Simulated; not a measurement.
# HgS4Cd, BLYP: a self-consistent calculation at fixed positions

Program: an electronic-structure code (development build), plane waves with its own PAW datasets. The cell is strained, with displaced atoms. It was generated, and needn't be a real material.

## Input

Lengths are in Å, energies in eV and positions fractional. Keys for the starting density, mixing and convergence are left out.

```yaml
crystal:
  lattice:
    - [0.004895, 0.008554, 4.286208]
    - [5.699592, -5.653463, 2.138253]
    - [5.667487, 5.626252, -2.125276]
  atoms:
    - { symbol: Hg, position: [0.905768, 0.041583, 0.968778] }
    - { symbol: S, position: [0.455697, 0.039874, 0.282618] }
    - { symbol: S, position: [0.60323, 0.29607, 0.987255] }
    - { symbol: S, position: [0.149392, 0.006927, 0.724161] }
    - { symbol: S, position: [0.807753, 0.730001, 0.026891] }
    - { symbol: Cd, position: [0.752247, 0.488927, 0.506721] }
kpoints:
  mp_grid: { grid: [5, 3, 3], shift: [0.5, 0.0, 0.5] }
magnetization:
  spin_polarized: false
scf:
  occupations: { method: fermi_dirac }
  lower_state_search: "off"
hamiltonian:
  pseudopotentials: { kind: paw }
  xc: blyp
basis:
  ecutwfc: 420
```

## Result

- Free energy: -25729.9732 eV per cell, -4288.3289 eV per atom (its zero depends on the PAW datasets)
- Energy extrapolated to zero smearing: -25729.6798 eV per cell
- Valence electrons: 64
- k-points at the start of the run: 23
- Spin: not polarised

Electrons near each atom are the smooth valence density's integral over a sphere (radii in Å: Hg 1.40, S 1.32, Cd 1.40). The spheres may overlap, only waves up to 11 Å⁻¹ are summed, and the values aren't ionic charges.

| Atom | Electrons |
|---|---|
| Hg 1 | 18.65 |
| S 2 | 4.77 |
| S 3 | 5.12 |
| S 4 | 4.92 |
| S 5 | 4.79 |
| Cd 6 | 18.49 |

Long-wave Fourier components of the smooth valence density, as its integral over the cell times exp(-iG·r), in electrons:

| h k l | d, Å | Re | Im |
|---|---|---|---|
| 0 1 0 | 8.029 | 7.61 | -7.43 |
| 0 0 1 | 7.990 | 8.14 | 3.95 |
| 0 1 1 | 5.684 | 31.2 | -0.08 |
| 0 1 -1 | 5.644 | 28.9 | -5.42 |
| 0 2 0 | 4.014 | 28.7 | -6.29 |
| 1 1 0 | 4.014 | 12.9 | -10.9 |
| 1 0 0 | 4.012 | 9.68 | 25.8 |
| 1 0 -1 | 4.008 | 10.6 | -8.73 |
| 1 1 -1 | 4.002 | 10.3 | 14.7 |
| 0 0 2 | 3.995 | 29.6 | 4.07 |
| 0 2 1 | 3.597 | -10.1 | -3.91 |
| 0 1 2 | 3.587 | -6.42 | 3.11 |
| 0 2 -1 | 3.577 | -9.54 | -11.4 |
| 0 1 -2 | 3.567 | -12.6 | -10.2 |

This state isn't known to be the ground state.
